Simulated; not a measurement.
# Pr4As4Sb4, a composed functional: a self-consistent calculation at fixed positions

Program: an electronic-structure code (development build), plane waves with its own PAW datasets. The cell is a known structure type with other elements put in, then strained and with its atoms displaced. It was generated, and needn't be a real material.

## Input

Lengths are in Å, energies in eV and positions fractional. Keys for the starting density, mixing and convergence are left out.

```yaml
crystal:
  lattice:
    - [7.642835, 0.08481, -0.115909]
    - [0.045215, 4.079343, 0.041054]
    - [-0.15204, 0.101012, 9.968975]
  atoms:
    - { symbol: Pr, position: [0.23498, 0.27601, 0.360902] }
    - { symbol: Pr, position: [0.330158, 0.80706, 0.822425] }
    - { symbol: Pr, position: [0.724045, 0.212284, 0.161633] }
    - { symbol: Pr, position: [0.79334, 0.781174, 0.687624] }
    - { symbol: As, position: [0.12868, 0.312394, 0.038152] }
    - { symbol: As, position: [0.441932, 0.825856, 0.556138] }
    - { symbol: As, position: [0.553528, 0.273762, 0.482001] }
    - { symbol: As, position: [0.870812, 0.811517, 0.96918] }
    - { symbol: Sb, position: [0.112072, 0.18929, 0.648327] }
    - { symbol: Sb, position: [0.436806, 0.792367, 0.14727] }
    - { symbol: Sb, position: [0.614947, 0.248803, 0.856187] }
    - { symbol: Sb, position: [0.908203, 0.779705, 0.363111] }
kpoints:
  mp_grid: { grid: [3, 5, 2], shift: [0.5, 0.0, 0.0] }
magnetization:
  spin_polarized: false
scf:
  occupations: { method: fermi_dirac, width: 0.0187 }
  lower_state_search: "off"
hamiltonian:
  pseudopotentials: { kind: paw }
  xc:
    exchange: { pbe: { weight: 1.0, kappa: 1.032, mu: 0.1948 } }
    correlation: pbe
basis:
  ecutwfc: 420
```

## Result

- Free energy: -72898.5157 eV per cell, -6074.8763 eV per atom (its zero depends on the PAW datasets)
- Energy extrapolated to zero smearing: -72898.4715 eV per cell
- Valence electrons: 172
- k-points at the start of the run: 16
- Spin: not polarised

Electrons near each atom are the smooth valence density's integral over a sphere (radii in Å: Pr 1.40, As 1.40, Sb 1.40). The spheres may overlap, only waves up to 11 Å⁻¹ are summed, and the values aren't ionic charges.

| Atom | Electrons |
|---|---|
| Pr 1 | 10.48 |
| Pr 2 | 10.54 |
| Pr 3 | 10.53 |
| Pr 4 | 10.51 |
| As 5 | 13.75 |
| As 6 | 14.45 |
| As 7 | 14.36 |
| As 8 | 14.00 |
| Sb 9 | 13.26 |
| Sb 10 | 13.17 |
| Sb 11 | 13.34 |
| Sb 12 | 13.14 |

Long-wave Fourier components of the smooth valence density, as its integral over the cell times exp(-iG·r), in electrons:

| h k l | d, Å | Re | Im |
|---|---|---|---|
| 0 0 1 | 9.964 | -0.77 | 5.58 |
| 1 0 0 | 7.639 | -11.1 | 2.91 |
| 1 0 -1 | 6.154 | 12.4 | 10.1 |
| 1 0 1 | 5.974 | 10.6 | 4.07 |
| 0 0 2 | 4.982 | 15.7 | -4.35 |
| 1 0 -2 | 4.233 | 6.68 | -5.93 |
| 1 0 2 | 4.115 | -11.4 | 2.45 |
| 0 1 0 | 4.078 | 17.8 | -1.28 |
| 2 0 0 | 3.819 | 6.60 | 3.13 |
| 0 1 1 | 3.802 | -4.69 | 8.26 |
| 0 1 -1 | 3.747 | -1.14 | -4.79 |
| 1 1 0 | 3.632 | -12.5 | 3.37 |
| 2 0 -1 | 3.604 | -23.8 | 1.57 |
| 1 -1 0 | 3.564 | 7.37 | 3.21 |

This state isn't known to be the ground state.
